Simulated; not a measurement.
# P4O8, r2SCAN: a self-consistent calculation at fixed positions

Program: an electronic-structure code (development build), plane waves with its own PAW datasets. The cell is a known structure type with other elements put in, at an estimated volume. It was generated, and needn't be a real material.

## Input

Lengths are in Å, energies in eV and positions fractional. Keys for the starting density, mixing and convergence are left out.

```yaml
crystal:
  lattice:
    - [4.741772, 0.0, 0.0]
    - [0.0, 4.741772, 0.0]
    - [0.0, 0.0, 6.391568]
  atoms:
    - { symbol: P, position: [0.3316, 0.3316, 0.0] }
    - { symbol: P, position: [0.1684, 0.8316, 0.25] }
    - { symbol: P, position: [0.6684, 0.6684, 0.5] }
    - { symbol: P, position: [0.8316, 0.1684, 0.75] }
    - { symbol: O, position: [0.2297, 0.1648, 0.2119] }
    - { symbol: O, position: [0.3352, 0.7297, 0.4619] }
    - { symbol: O, position: [0.7703, 0.8352, 0.7119] }
    - { symbol: O, position: [0.6648, 0.2703, 0.9619] }
    - { symbol: O, position: [0.7297, 0.3352, 0.5381] }
    - { symbol: O, position: [0.8352, 0.7703, 0.2881] }
    - { symbol: O, position: [0.2703, 0.6648, 0.0381] }
    - { symbol: O, position: [0.1648, 0.2297, 0.7881] }
kpoints:
  mp_grid: { grid: [4, 4, 3], shift: [0.0, 0.0, 0.0] }
magnetization:
  spin_polarized: false
scf:
  occupations: { method: gaussian, width: 0.1265 }
  lower_state_search: "off"
hamiltonian:
  pseudopotentials: { kind: paw }
  xc: r2scan
basis:
  ecutwfc: 500
```

## Result

- Free energy: -7576.3150 eV per cell, -631.3596 eV per atom (its zero depends on the PAW datasets)
- Energy extrapolated to zero smearing: -7576.3063 eV per cell
- Valence electrons: 68
- k-points at the start of the run: 12
- Spin: not polarised

Electrons near each atom are the smooth valence density's integral over a sphere (radii in Å: P 1.39, O 0.95). The spheres may overlap, only waves up to 11 Å⁻¹ are summed, and the values aren't ionic charges.

| Atom | Electrons |
|---|---|
| P 1 | 8.00 |
| P 2 | 8.00 |
| P 3 | 8.00 |
| P 4 | 8.00 |
| O 5 | 5.97 |
| O 6 | 5.97 |
| O 7 | 5.97 |
| O 8 | 5.97 |
| O 9 | 5.97 |
| O 10 | 5.97 |
| O 11 | 5.97 |
| O 12 | 5.97 |

Long-wave Fourier components of the smooth valence density, as its integral over the cell times exp(-iG·r), in electrons:

| h k l | d, Å | Re | Im |
|---|---|---|---|
| 0 1 1 | 3.808 | 9.62 | -9.62 |
| 0 1 -1 | 3.808 | -9.62 | -9.62 |
| 1 0 1 | 3.808 | -9.62 | -9.62 |
| 1 0 -1 | 3.808 | 9.62 | -9.62 |
| 1 1 0 | 3.353 | 4.47 | 0.00 |
| 1 -1 0 | 3.353 | 4.47 | 0.00 |
| 1 1 1 | 2.969 | 0.00 | 6.86 |
| 1 1 -1 | 2.969 | 0.00 | 6.86 |
| 1 -1 1 | 2.969 | -6.86 | 0.00 |
| 1 -1 -1 | 2.969 | 6.86 | 0.00 |
| 0 1 2 | 2.650 | -11.5 | 0.00 |
| 0 1 -2 | 2.650 | -11.5 | 0.00 |
| 1 0 2 | 2.650 | -11.5 | 0.00 |
| 1 0 -2 | 2.650 | -11.5 | 0.00 |

This state isn't known to be the ground state.
